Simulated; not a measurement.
# AsOSeCH4F, PBE: a self-consistent calculation at fixed positions

Program: an electronic-structure code (development build), plane waves with its own PAW datasets. The system is an isolated atom, molecule or cluster in a periodic box.

## Input

Lengths are in Å, energies in eV and positions fractional. Keys for the starting density, mixing and convergence are left out.

```yaml
crystal:
  lattice:
    - [12.456091, 0.0, 0.0]
    - [0.0, 13.974292, 0.0]
    - [0.0, 0.0, 13.131681]
  atoms:
    - { symbol: As, position: [0.546919889, 0.639729163, 0.490024014] }
    - { symbol: O, position: [0.608193067, 0.522389274, 0.460998937] }
    - { symbol: Se, position: [0.503385866, 0.435450899, 0.448338564] }
    - { symbol: C, position: [0.468179825, 0.425138754, 0.584530485] }
    - { symbol: H, position: [0.450656919, 0.610759692, 0.549810409] }
    - { symbol: F, position: [0.467949209, 0.650759909, 0.371649509] }
    - { symbol: H, position: [0.447827395, 0.349240091, 0.598888674] }
    - { symbol: H, position: [0.391806933, 0.465120371, 0.600505552] }
    - { symbol: H, position: [0.525667789, 0.449954563, 0.628350491] }
kpoints:
  mp_grid: { grid: [1, 1, 1], shift: [0.0, 0.0, 0.0] }
magnetization:
  spin_polarized: false
scf:
  occupations: { method: fixed }
  lower_state_search: "off"
hamiltonian:
  pseudopotentials: { kind: paw }
  xc: pbe
basis:
  ecutwfc: 420
```

## Result

- Free energy: -12013.1470 eV per cell, -1334.7941 eV per atom (its zero depends on the PAW datasets)
- Valence electrons: 52
- k-points at the start of the run: 1
- Spin: not polarised

Electrons near each atom are the smooth valence density's integral over a sphere (radii in Å: As 1.40, O 0.95, Se 1.40, C 1.06, H 0.66, F 0.96). The spheres may overlap, only waves up to 11 Å⁻¹ are summed, and the values aren't ionic charges.

| Atom | Electrons |
|---|---|
| As 1 | 14.59 |
| O 2 | 5.70 |
| Se 3 | 15.60 |
| C 4 | 4.63 |
| H 5 | 0.74 |
| F 6 | 6.67 |
| H 7 | 0.85 |
| H 8 | 0.84 |
| H 9 | 1.02 |

Long-wave Fourier components of the smooth valence density, as the integral over the cell of the density times exp(-iG·r), in electrons:

| h k l | d, Å | Re | Im |
|---|---|---|---|
| 0 1 0 | 13.974 | -40.3 | 9.11 |
| 0 0 1 | 13.132 | -46.3 | -8.47 |
| 1 0 0 | 12.456 | -48.1 | 5.09 |
| 0 1 1 | 9.569 | 40.7 | -1.91 |
| 0 1 -1 | 9.569 | 31.7 | -14.0 |
| 1 1 0 | 9.298 | 34.3 | -12.5 |
| 1 -1 0 | 9.298 | 40.0 | 3.98 |
| 1 0 1 | 9.037 | 44.0 | 2.49 |
| 1 0 -1 | 9.037 | 41.7 | -13.6 |
| 1 1 1 | 7.589 | -35.8 | 5.11 |
| 1 1 -1 | 7.589 | -24.8 | 18.1 |
| 1 -1 1 | 7.589 | -33.3 | -7.43 |
| 1 -1 -1 | 7.589 | -39.2 | 2.22 |
| 0 2 0 | 6.987 | 14.5 | -6.87 |

This state isn't known to be the ground state.
